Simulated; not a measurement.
# O8Na6Sb2, r2SCAN: a self-consistent calculation at fixed positions

Program: an electronic-structure code (development build), plane waves with its own PAW datasets. The cell is strained, with displaced atoms. It was generated, and needn't be a real material.

## Input

Lengths are in Å, energies in eV and positions fractional. Keys for the starting density, mixing and convergence are left out.

```yaml
crystal:
  lattice:
    - [5.804615, -0.43197, -0.020201]
    - [-0.491604, 6.546865, 0.035775]
    - [-1.820451, 0.161871, 5.378396]
  atoms:
    - { symbol: O, position: [0.214188, 0.345064, 0.446889] }
    - { symbol: O, position: [0.693704, 0.3448, 0.015727] }
    - { symbol: O, position: [0.788975, 0.649612, 0.51857] }
    - { symbol: O, position: [0.204242, 0.670231, 0.942389] }
    - { symbol: Na, position: [0.467618, 0.358173, 0.22316] }
    - { symbol: Na, position: [0.501365, 0.549936, 0.697044] }
    - { symbol: Sb, position: [0.998217, 0.1295, 0.291704] }
    - { symbol: Sb, position: [0.959427, 0.869118, 0.740081] }
    - { symbol: O, position: [0.177057, 0.099238, 0.991961] }
    - { symbol: O, position: [0.825966, 0.105039, 0.534701] }
    - { symbol: O, position: [0.815749, 0.893719, 0.092407] }
    - { symbol: O, position: [0.211518, 0.889554, 0.499318] }
    - { symbol: Na, position: [0.507277, 0.861727, 0.261272] }
    - { symbol: Na, position: [0.564834, 0.091077, 0.738868] }
    - { symbol: Na, position: [0.97622, 0.635158, 0.199462] }
    - { symbol: Na, position: [0.993494, 0.425616, 0.748804] }
kpoints:
  mp_grid: { grid: [4, 3, 4], shift: [0.0, 0.5, 0.5] }
magnetization:
  spin_polarized: false
scf:
  occupations: { method: fermi_dirac }
  lower_state_search: "off"
hamiltonian:
  pseudopotentials: { kind: paw }
  xc: r2scan
basis:
  ecutwfc: 500
```

## Result

- Free energy: -26480.8588 eV per cell, -1655.0537 eV per atom (its zero depends on the PAW datasets)
- Energy extrapolated to zero smearing: -26480.8583 eV per cell
- Valence electrons: 132
- k-points at the start of the run: 24
- Spin: not polarised

Electrons near each atom are the smooth valence density's integral over a sphere (radii in Å: O 0.95, Na 1.40, Sb 1.40). The spheres may overlap, only waves up to 11 Å⁻¹ are summed, and the values aren't ionic charges.

| Atom | Electrons |
|---|---|
| O 1 | 5.81 |
| O 2 | 5.59 |
| O 3 | 5.74 |
| O 4 | 5.67 |
| Na 5 | 8.59 |
| Na 6 | 8.50 |
| Sb 7 | 13.83 |
| Sb 8 | 13.50 |
| O 9 | 5.64 |
| O 10 | 5.85 |
| O 11 | 5.74 |
| O 12 | 5.63 |
| Na 13 | 8.46 |
| Na 14 | 8.53 |
| Na 15 | 8.72 |
| Na 16 | 8.72 |

Long-wave Fourier components of the smooth valence density, as the integral over the cell of the density times exp(-iG·r), in electrons:

| h k l | d, Å | Re | Im |
|---|---|---|---|
| 0 1 0 | 6.492 | 9.40 | 1.06 |
| 1 0 0 | 5.452 | 19.7 | 6.01 |
| 0 0 1 | 5.372 | -4.33 | -0.94 |
| 1 0 -1 | 4.642 | 2.75 | -1.61 |
| 1 -1 0 | 4.491 | 11.6 | -2.05 |
| 0 1 1 | 4.159 | -9.05 | -2.99 |
| 0 1 -1 | 4.119 | 3.17 | 4.27 |
| 1 -1 -1 | 4.023 | -12.9 | -1.47 |
| 1 1 0 | 3.918 | 7.08 | 9.10 |
| 1 1 -1 | 3.570 | 10.7 | 2.42 |
| 1 0 1 | 3.330 | -4.67 | 0.70 |
| 0 2 0 | 3.246 | 4.86 | 2.46 |
| 1 -1 1 | 3.062 | -2.08 | -14.9 |
| 1 -2 0 | 2.975 | -5.63 | 10.9 |

This state isn't known to be the ground state.
